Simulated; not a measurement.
# Lu2Ni4, r2SCANh: a self-consistent calculation at fixed positions

Program: an electronic-structure code (development build), plane waves with its own PAW datasets. The cell is a known structure type with other elements put in, at an estimated volume. It was generated, and needn't be a real material.

## Input

Lengths are in Å, energies in eV and positions fractional. Keys for the starting density, mixing and convergence are left out.

```yaml
crystal:
  lattice:
    - [0.0, 3.562488, 3.562488]
    - [3.562488, 0.0, 3.562488]
    - [3.562488, 3.562488, 0.0]
  atoms:
    - { symbol: Lu, position: [0.0, 0.0, 0.0] }
    - { symbol: Lu, position: [0.25, 0.25, 0.25] }
    - { symbol: Ni, position: [0.625, 0.625, 0.625], spin: 2.0 }
    - { symbol: Ni, position: [0.125, 0.625, 0.625], spin: 2.0 }
    - { symbol: Ni, position: [0.625, 0.625, 0.125], spin: 2.0 }
    - { symbol: Ni, position: [0.625, 0.125, 0.625], spin: 2.0 }
kpoints:
  mp_grid: { grid: [5, 5, 5], shift: [0, 0, 0] }
magnetization:
  spin_polarized: true
scf:
  occupations: { method: gaussian, width: 0.0451 }
hamiltonian:
  pseudopotentials: { kind: paw }
  xc: r2scanh
basis:
  ecutwfc: 500
```

## Result

- Free energy: -52862.1150 eV per cell, -8810.3525 eV per atom (its zero depends on the PAW datasets)
- Energy extrapolated to zero smearing: -52862.1144 eV per cell
- Valence electrons: 122
- k-points at the start of the run: 10
- Spin: collinear
- Total spin moment of the cell: about -0.3 μB

Electrons near each atom are the smooth valence density's integral over a sphere (radii in Å: Lu 1.40, Ni 1.38). The spheres may overlap, only waves up to 11 Å⁻¹ are summed, and the values aren't ionic charges. The spin moments are the program's own, from other spheres that don't overlap.

| Atom | Electrons | Spin moment, μB |
|---|---|---|
| Lu 1 | 22.97 | -0.11 |
| Lu 2 | 22.97 | -0.11 |
| Ni 3 | 17.85 | 0.11 |
| Ni 4 | 17.85 | 0.11 |
| Ni 5 | 17.85 | 0.11 |
| Ni 6 | 17.85 | 0.11 |

Long-wave Fourier components of the smooth valence density, as its integral over the cell times exp(-iG·r), in electrons:

| h k l | d, Å | Re | Im |
|---|---|---|---|
| 0 1 0 | 4.114 | -1.86 | 1.86 |
| 1 0 0 | 4.114 | -1.86 | 1.86 |
| 1 1 1 | 4.114 | -1.86 | -1.86 |
| 0 0 1 | 4.114 | -1.86 | 1.86 |
| 0 1 -1 | 2.519 | 30.6 | 0.00 |
| 1 0 -1 | 2.519 | 30.6 | 0.00 |
| 1 1 2 | 2.519 | 30.6 | 0.00 |
| 1 2 1 | 2.519 | 30.6 | 0.00 |
| 1 -1 0 | 2.519 | 30.6 | 0.00 |
| 2 1 1 | 2.519 | 30.6 | 0.00 |
| 0 2 1 | 2.148 | 29.2 | 29.2 |
| 1 2 2 | 2.148 | 29.2 | -29.2 |
| 2 0 1 | 2.148 | 29.2 | 29.2 |
| 2 1 2 | 2.148 | 29.2 | -29.2 |

This state isn't known to be the ground state.
